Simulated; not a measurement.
# Au4Be4, r2SCAN: a self-consistent calculation at fixed positions

Program: an electronic-structure code (development build), plane waves with its own PAW datasets. The cell is strained, with displaced atoms. It was generated, and needn't be a real material.

## Input

Lengths are in Å, energies in eV and positions fractional. Keys for the starting density, mixing and convergence are left out.

```yaml
crystal:
  lattice:
    - [4.607247, 0.007011, -0.000972]
    - [0.007011, 4.59395, 0.018562]
    - [-0.000972, 0.018562, 4.629974]
  atoms:
    - { symbol: Au, position: [0.163477, 0.155393, 0.185154] }
    - { symbol: Au, position: [0.345838, 0.848738, 0.631912] }
    - { symbol: Au, position: [0.651828, 0.360576, 0.853707] }
    - { symbol: Au, position: [0.849481, 0.660196, 0.328186] }
    - { symbol: Be, position: [0.860925, 0.862079, 0.832009] }
    - { symbol: Be, position: [0.644018, 0.159909, 0.350772] }
    - { symbol: Be, position: [0.345126, 0.640656, 0.163319] }
    - { symbol: Be, position: [0.141992, 0.35615, 0.648004] }
kpoints:
  mp_grid: { grid: [4, 4, 4], shift: [0.5, 0.5, 0.5] }
magnetization:
  spin_polarized: false
scf:
  occupations: { method: cold, width: 0.0173 }
  lower_state_search: "off"
hamiltonian:
  pseudopotentials: { kind: paw }
  xc: r2scan
basis:
  ecutwfc: 500
```

## Result

- Free energy: -53027.8897 eV per cell, -6628.4862 eV per atom (its zero depends on the PAW datasets)
- Energy extrapolated to zero smearing: -53027.8898 eV per cell
- Valence electrons: 84
- k-points at the start of the run: 32
- Spin: not polarised

Electrons near each atom are the smooth valence density's integral over a sphere (radii in Å: Au 1.40, Be 1.31). The spheres may overlap, only waves up to 11 Å⁻¹ are summed, and the values aren't ionic charges.

| Atom | Electrons |
|---|---|
| Au 1 | 18.23 |
| Au 2 | 18.21 |
| Au 3 | 18.15 |
| Au 4 | 18.21 |
| Be 5 | 2.04 |
| Be 6 | 2.21 |
| Be 7 | 2.23 |
| Be 8 | 2.14 |

Long-wave Fourier components of the smooth valence density, as its integral over the cell times exp(-iG·r), in electrons:

| h k l | d, Å | Re | Im |
|---|---|---|---|
| 0 0 1 | 4.630 | -2.43 | -4.10 |
| 1 0 0 | 4.607 | -0.56 | -0.88 |
| 0 1 0 | 4.594 | -0.60 | 0.82 |
| 0 1 1 | 3.274 | -3.94 | -22.1 |
| 1 0 -1 | 3.267 | 1.02 | 26.2 |
| 1 0 1 | 3.265 | -1.99 | -17.9 |
| 1 1 0 | 3.258 | -0.89 | -22.0 |
| 1 -1 0 | 3.248 | 1.39 | -23.3 |
| 0 1 -1 | 3.248 | -3.71 | -19.2 |
| 1 1 1 | 2.671 | 7.15 | 25.5 |
| 1 -1 -1 | 2.667 | 8.87 | 20.4 |
| 1 1 -1 | 2.658 | 7.58 | -21.2 |
| 1 -1 1 | 2.651 | 7.07 | -23.6 |
| 0 0 2 | 2.315 | -14.2 | 0.64 |

This state isn't known to be the ground state.
